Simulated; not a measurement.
# Bi2CaH4, PBEsol: a self-consistent calculation at fixed positions

Program: an electronic-structure code (development build), plane waves with its own PAW datasets. The cell is a known structure type with other elements put in, at an estimated volume. It was generated, and needn't be a real material.

## Input

Lengths are in Å, energies in eV and positions fractional. Keys for the starting density, mixing and convergence are left out.

```yaml
crystal:
  lattice:
    - [0.0, 4.28578, 0.0]
    - [4.28578, 0.0, 0.0]
    - [2.14289, 2.14289, -7.066735]
  atoms:
    - { symbol: Bi, position: [0.35, 0.35, 0.3] }
    - { symbol: Bi, position: [0.65, 0.65, 0.7] }
    - { symbol: Ca, position: [0.0, 0.0, 0.0] }
    - { symbol: H, position: [0.15, 0.15, 0.7] }
    - { symbol: H, position: [0.85, 0.85, 0.3] }
    - { symbol: H, position: [0.0, 0.5, 0.0] }
    - { symbol: H, position: [0.5, 0.0, 0.0] }
kpoints:
  mp_grid: { grid: [5, 5, 3], shift: [0.0, 0.0, 0.0] }
magnetization:
  spin_polarized: false
scf:
  occupations: { method: fermi_dirac, width: 0.0631 }
  lower_state_search: "off"
hamiltonian:
  pseudopotentials: { kind: paw }
  xc: pbesol
basis:
  ecutwfc: 420
```

## Result

- Free energy: -26337.0106 eV per cell, -3762.4301 eV per atom (its zero depends on the PAW datasets)
- Energy extrapolated to zero smearing: -26336.9881 eV per cell
- Valence electrons: 44
- k-points at the start of the run: 24
- Spin: not polarised

Electrons near each atom are the smooth valence density's integral over a sphere (radii in Å: Bi 1.40, Ca 1.40, H 0.66). The spheres may overlap, only waves up to 11 Å⁻¹ are summed, and the values aren't ionic charges.

| Atom | Electrons |
|---|---|
| Bi 1 | 12.55 |
| Bi 2 | 12.55 |
| Ca 3 | 8.61 |
| H 4 | 0.53 |
| H 5 | 0.53 |
| H 6 | 0.59 |
| H 7 | 0.59 |

Long-wave Fourier components of the smooth valence density, as its integral over the cell times exp(-iG·r), in electrons:

| h k l | d, Å | Re | Im |
|---|---|---|---|
| 0 0 1 | 7.067 | 1.99 | 0.00 |
| 0 1 0 | 4.101 | -4.03 | 0.00 |
| 0 1 1 | 4.101 | -4.03 | 0.00 |
| 1 0 0 | 4.101 | -4.03 | 0.00 |
| 1 0 1 | 4.101 | -4.03 | 0.00 |
| 0 0 2 | 3.533 | -8.09 | 0.00 |
| 0 1 2 | 3.170 | 20.2 | 0.00 |
| 0 1 -1 | 3.170 | 20.2 | 0.00 |
| 1 0 2 | 3.170 | 20.2 | 0.00 |
| 1 0 -1 | 3.170 | 20.2 | 0.00 |
| 1 1 1 | 3.030 | 21.4 | 0.00 |
| 1 -1 0 | 3.030 | 21.4 | 0.00 |
| 1 1 0 | 2.785 | -0.91 | 0.00 |
| 1 1 2 | 2.785 | -0.90 | 0.00 |

This state isn't known to be the ground state.
